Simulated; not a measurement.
# K4O8Co2B2, r2SCAN: a self-consistent calculation at fixed positions

Program: an electronic-structure code (development build), plane waves with its own PAW datasets. The cell is a known structure type with other elements put in, at an estimated volume. It was generated, and needn't be a real material.

## Input

Lengths are in Å, energies in eV and positions fractional. Keys for the starting density, mixing and convergence are left out.

```yaml
crystal:
  lattice:
    - [5.448724, 0.0, 0.0]
    - [2.724362, -5.814934, 0.0]
    - [0.0, 0.0, -7.630084]
  atoms:
    - { symbol: K, position: [0.0739, 0.8522, 0.7698] }
    - { symbol: K, position: [0.9261, 0.1478, 0.2698] }
    - { symbol: K, position: [0.5915, 0.817, 0.4201] }
    - { symbol: K, position: [0.4085, 0.183, 0.9201] }
    - { symbol: O, position: [0.646, 0.708, 0.79] }
    - { symbol: O, position: [0.354, 0.292, 0.29] }
    - { symbol: Co, position: [0.7935, 0.413, 0.6921] }
    - { symbol: Co, position: [0.2065, 0.587, 0.1921] }
    - { symbol: B, position: [0.6977, 0.6046, 0.9795] }
    - { symbol: B, position: [0.3023, 0.3954, 0.4795] }
    - { symbol: O, position: [0.4335, 0.683, 0.08] }
    - { symbol: O, position: [0.5665, 0.317, 0.58] }
    - { symbol: O, position: [0.8835, 0.683, 0.08] }
    - { symbol: O, position: [0.1165, 0.317, 0.58] }
    - { symbol: O, position: [0.827, 0.346, 0.942] }
    - { symbol: O, position: [0.173, 0.654, 0.442] }
kpoints:
  mp_grid: { grid: [4, 3, 3], shift: [0.5, 0.5, 0.0] }
magnetization:
  spin_polarized: false
scf:
  occupations: { method: gaussian, width: 0.021 }
  lower_state_search: "off"
hamiltonian:
  pseudopotentials: { kind: paw }
  xc: r2scan
basis:
  ecutwfc: 500
```

## Result

- Free energy: -21300.0896 eV per cell, -1331.2556 eV per atom (its zero depends on the PAW datasets)
- Energy extrapolated to zero smearing: -21300.0893 eV per cell
- Valence electrons: 124
- k-points at the start of the run: 12
- Spin: not polarised

Electrons near each atom are the smooth valence density's integral over a sphere (radii in Å: K 1.40, O 0.95, Co 1.39, B 1.15). The spheres may overlap, only waves up to 11 Å⁻¹ are summed, and the values aren't ionic charges.

| Atom | Electrons |
|---|---|
| K 1 | 7.84 |
| K 2 | 7.84 |
| K 3 | 7.83 |
| K 4 | 7.83 |
| O 5 | 5.73 |
| O 6 | 5.73 |
| Co 7 | 17.55 |
| Co 8 | 17.55 |
| B 9 | 4.34 |
| B 10 | 4.34 |
| O 11 | 5.77 |
| O 12 | 5.77 |
| O 13 | 5.77 |
| O 14 | 5.77 |
| O 15 | 5.74 |
| O 16 | 5.74 |

Long-wave Fourier components of the smooth valence density, as its integral over the cell times exp(-iG·r), in electrons:

| h k l | d, Å | Re | Im |
|---|---|---|---|
| 0 1 0 | 5.815 | -33.6 | 0.00 |
| 1 0 0 | 4.934 | 3.98 | 0.00 |
| 1 1 0 | 4.934 | 3.98 | 0.00 |
| 0 1 1 | 4.625 | 11.7 | 9.83 |
| 0 1 -1 | 4.625 | -11.7 | 9.83 |
| 1 0 1 | 4.143 | -27.0 | 0.01 |
| 1 0 -1 | 4.143 | 27.0 | 0.01 |
| 1 1 1 | 4.143 | 27.0 | -0.01 |
| 1 1 -1 | 4.143 | -27.0 | -0.01 |
| 0 0 2 | 3.815 | -13.1 | -9.90 |
| 0 1 2 | 3.190 | 4.63 | 21.1 |
| 0 1 -2 | 3.190 | 4.63 | -21.1 |
| 1 2 0 | 3.159 | -10.9 | 0.00 |
| 1 -1 0 | 3.159 | -10.9 | 0.00 |

This state isn't known to be the ground state.
